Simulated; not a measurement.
# Cu4Te6Hf2, r2SCAN with spin-orbit coupling: a self-consistent calculation at fixed positions

Program: an electronic-structure code (development build), plane waves with its own PAW datasets. The cell matches entry 1540222 of the Crystallography Open Database, at 1.014 times its volume per atom.

## Input

Lengths are in Å, energies in eV and positions fractional. Keys for the starting density, mixing and convergence are left out.

```yaml
crystal:
  lattice:
    - [0.0, 4.073234, 0.0]
    - [10.141891, -2.036617, 0.0]
    - [0.903677, 0.0, -7.193699]
  atoms:
    - { symbol: Cu, position: [0.95292, 0.90584, 0.15249] }
    - { symbol: Cu, position: [0.04708, 0.09416, 0.84751] }
    - { symbol: Te, position: [0.41779, 0.83558, 0.36739] }
    - { symbol: Te, position: [0.58221, 0.16442, 0.63261] }
    - { symbol: Te, position: [0.24833, 0.49666, 0.78522] }
    - { symbol: Te, position: [0.75167, 0.50334, 0.21478] }
    - { symbol: Cu, position: [0.28786, 0.57572, 0.42929] }
    - { symbol: Cu, position: [0.71214, 0.42428, 0.57071] }
    - { symbol: Te, position: [0.91672, 0.83344, 0.82037] }
    - { symbol: Te, position: [0.08328, 0.16656, 0.17963] }
    - { symbol: Hf, position: [0.35375, 0.7075, 0.05456] }
    - { symbol: Hf, position: [0.64625, 0.2925, 0.94544] }
kpoints:
  mp_grid: { grid: [5, 2, 3], shift: [0.5, 0.0, 0.0] }
magnetization:
  noncollinear: true
  spin_orbit: true
scf:
  occupations: { method: fermi_dirac, width: 0.0237 }
hamiltonian:
  pseudopotentials: { kind: paw_fr }
  xc: r2scan
basis:
  ecutwfc: 500
```

## Result

- Free energy: -99840.4740 eV per cell, -8320.0395 eV per atom (its zero depends on the PAW datasets)
- Energy extrapolated to zero smearing: -99840.4740 eV per cell
- Valence electrons: 224
- k-points at the start of the run: 16
- Spin: spinor wavefunctions, with every site's spin moment under 0.01 μB

Electrons near each atom are the smooth valence density's integral over a sphere (radii in Å: Cu 1.40, Te 1.40, Hf 1.40). The spheres may overlap, only waves up to 11 Å⁻¹ are summed, and the values aren't ionic charges.

| Atom | Electrons |
|---|---|
| Cu 1 | 18.62 |
| Cu 2 | 18.62 |
| Te 3 | 14.25 |
| Te 4 | 14.25 |
| Te 5 | 14.25 |
| Te 6 | 14.25 |
| Cu 7 | 18.58 |
| Cu 8 | 18.58 |
| Te 9 | 14.25 |
| Te 10 | 14.25 |
| Hf 11 | 23.87 |
| Hf 12 | 23.87 |

Long-wave Fourier components of the smooth valence density, as the integral over the cell of the density times exp(-iG·r), in electrons:

| h k l | d, Å | Re | Im |
|---|---|---|---|
| 0 1 0 | 10.063 | -14.8 | 0.00 |
| 0 0 1 | 7.194 | 32.3 | 0.00 |
| 0 1 1 | 6.231 | 58.8 | 0.00 |
| 0 1 -1 | 5.535 | -10.0 | 0.00 |
| 0 2 0 | 5.031 | -4.58 | 0.00 |
| 0 2 1 | 4.388 | -34.2 | 0.00 |
| 1 0 0 | 3.992 | -1.03 | 0.00 |
| 1 -1 0 | 3.992 | -1.03 | 0.00 |
| 0 2 -1 | 3.901 | -37.2 | 0.00 |
| 0 0 2 | 3.597 | 3.45 | 0.00 |
| 0 1 2 | 3.529 | -26.3 | 0.00 |
| 1 0 1 | 3.528 | 10.0 | 0.00 |
| 1 -1 -1 | 3.528 | 10.0 | 0.00 |
| 1 1 0 | 3.482 | 73.8 | 0.00 |

This state isn't known to be the ground state.
